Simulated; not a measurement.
# CsHgCl3, a composed functional: a self-consistent calculation at fixed positions

Program: an electronic-structure code (development build), plane waves with its own PAW datasets. The cell is strained, with displaced atoms. It was generated, and needn't be a real material.

## Input

Lengths are in Å, energies in eV and positions fractional. Keys for the starting density, mixing and convergence are left out.

```yaml
crystal:
  lattice:
    - [5.276851, 0.016406, -0.144719]
    - [0.016406, 5.347924, -0.005]
    - [-0.144719, -0.005, 5.245787]
  atoms:
    - { symbol: Cs, position: [0.972372, 0.953867, 0.938603] }
    - { symbol: Hg, position: [0.521141, 0.429621, 0.482249] }
    - { symbol: Cl, position: [0.996533, 0.532432, 0.53451] }
    - { symbol: Cl, position: [0.50188, 0.983093, 0.519539] }
    - { symbol: Cl, position: [0.462846, 0.460161, 0.923799] }
kpoints:
  mp_grid: { grid: [4, 4, 4], shift: [0.0, 0.5, 0.5] }
magnetization:
  spin_polarized: false
scf:
  occupations: { method: fermi_dirac, width: 0.0262 }
  lower_state_search: "off"
hamiltonian:
  pseudopotentials: { kind: paw }
  xc: { exchange: rpbe, correlation: lyp }
basis:
  ecutwfc: 420
```

## Result

- Free energy: -22747.5947 eV per cell, -4549.5189 eV per atom (its zero depends on the PAW datasets)
- Energy extrapolated to zero smearing: -22747.5947 eV per cell
- Valence electrons: 50
- k-points at the start of the run: 32
- Spin: not polarised

Electrons near each atom are the smooth valence density's integral over a sphere (radii in Å: Cs 1.40, Hg 1.40, Cl 1.28). The spheres may overlap, only waves up to 11 Å⁻¹ are summed, and the values aren't ionic charges.

| Atom | Electrons |
|---|---|
| Cs 1 | 6.71 |
| Hg 2 | 18.56 |
| Cl 3 | 6.24 |
| Cl 4 | 6.28 |
| Cl 5 | 6.29 |

Long-wave Fourier components of the smooth valence density, as its integral over the cell times exp(-iG·r), in electrons:

| h k l | d, Å | Re | Im |
|---|---|---|---|
| 0 1 0 | 5.348 | -14.8 | -5.11 |
| 1 0 0 | 5.271 | -16.2 | 2.15 |
| 0 0 1 | 5.240 | -17.2 | 4.92 |
| 1 0 -1 | 3.822 | 14.1 | -3.95 |
| 1 1 0 | 3.765 | 12.6 | 8.88 |
| 0 1 -1 | 3.746 | 13.6 | 4.35 |
| 1 -1 0 | 3.743 | 12.0 | -8.97 |
| 0 1 1 | 3.740 | 11.9 | 5.48 |
| 1 0 1 | 3.618 | 14.3 | -0.76 |
| 1 1 -1 | 3.118 | 1.76 | -1.33 |
| 1 -1 -1 | 3.102 | 3.24 | 6.44 |
| 1 1 1 | 3.001 | -0.55 | -1.44 |
| 1 -1 1 | 2.992 | 1.86 | 7.15 |
| 0 2 0 | 2.674 | 17.2 | 10.9 |

This state isn't known to be the ground state.
